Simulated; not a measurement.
# Ru4Rh2, r2SCAN: a self-consistent calculation at fixed positions

Program: an electronic-structure code (development build), plane waves with its own PAW datasets. The cell is a known structure type with other elements put in, at an estimated volume. It was generated, and needn't be a real material.

## Input

Lengths are in Å, energies in eV and positions fractional. Keys for the starting density, mixing and convergence are left out.

```yaml
crystal:
  lattice:
    - [0.0, 3.335901, 3.335901]
    - [3.335901, 0.0, 3.335901]
    - [3.335901, 3.335901, 0.0]
  atoms:
    - { symbol: Ru, position: [0.625, 0.625, 0.625] }
    - { symbol: Ru, position: [0.125, 0.625, 0.625] }
    - { symbol: Ru, position: [0.625, 0.625, 0.125] }
    - { symbol: Ru, position: [0.625, 0.125, 0.625] }
    - { symbol: Rh, position: [0.0, 0.0, 0.0] }
    - { symbol: Rh, position: [0.25, 0.25, 0.25] }
kpoints:
  mp_grid: { grid: [5, 5, 5], shift: [0.0, 0.0, 0.0] }
magnetization:
  spin_polarized: false
scf:
  occupations: { method: cold, width: 0.114 }
  lower_state_search: "off"
hamiltonian:
  pseudopotentials: { kind: paw }
  xc: r2scan
basis:
  ecutwfc: 500
```

## Result

- Free energy: -36387.5604 eV per cell, -6064.5934 eV per atom (its zero depends on the PAW datasets)
- Energy extrapolated to zero smearing: -36387.5609 eV per cell
- Valence electrons: 98
- k-points at the start of the run: 10
- Spin: not polarised

Electrons near each atom are the smooth valence density's integral over a sphere (radii in Å: Ru 1.40, Rh 1.40). The spheres may overlap, only waves up to 11 Å⁻¹ are summed, and the values aren't ionic charges.

| Atom | Electrons |
|---|---|
| Ru 1 | 16.24 |
| Ru 2 | 16.24 |
| Ru 3 | 16.24 |
| Ru 4 | 16.24 |
| Rh 5 | 16.49 |
| Rh 6 | 16.49 |

Long-wave Fourier components of the smooth valence density, as its integral over the cell times exp(-iG·r), in electrons:

| h k l | d, Å | Re | Im |
|---|---|---|---|
| 0 1 0 | 3.852 | -3.72 | 3.72 |
| 1 0 0 | 3.852 | -3.72 | 3.72 |
| 0 0 1 | 3.852 | -3.72 | 3.72 |
| 1 1 1 | 3.852 | -3.72 | -3.72 |
| 1 -1 0 | 2.359 | 16.7 | 0.00 |
| 0 1 -1 | 2.359 | 16.7 | 0.00 |
| 1 0 -1 | 2.359 | 16.7 | 0.00 |
| 1 2 1 | 2.359 | 16.7 | 0.00 |
| 2 1 1 | 2.359 | 16.7 | 0.00 |
| 1 1 2 | 2.359 | 16.7 | 0.00 |
| 0 2 1 | 2.012 | 14.9 | 14.9 |
| 2 0 1 | 2.012 | 14.9 | 14.9 |
| 0 1 2 | 2.012 | 14.9 | 14.9 |
| 1 0 2 | 2.012 | 14.9 | 14.9 |

This state isn't known to be the ground state.
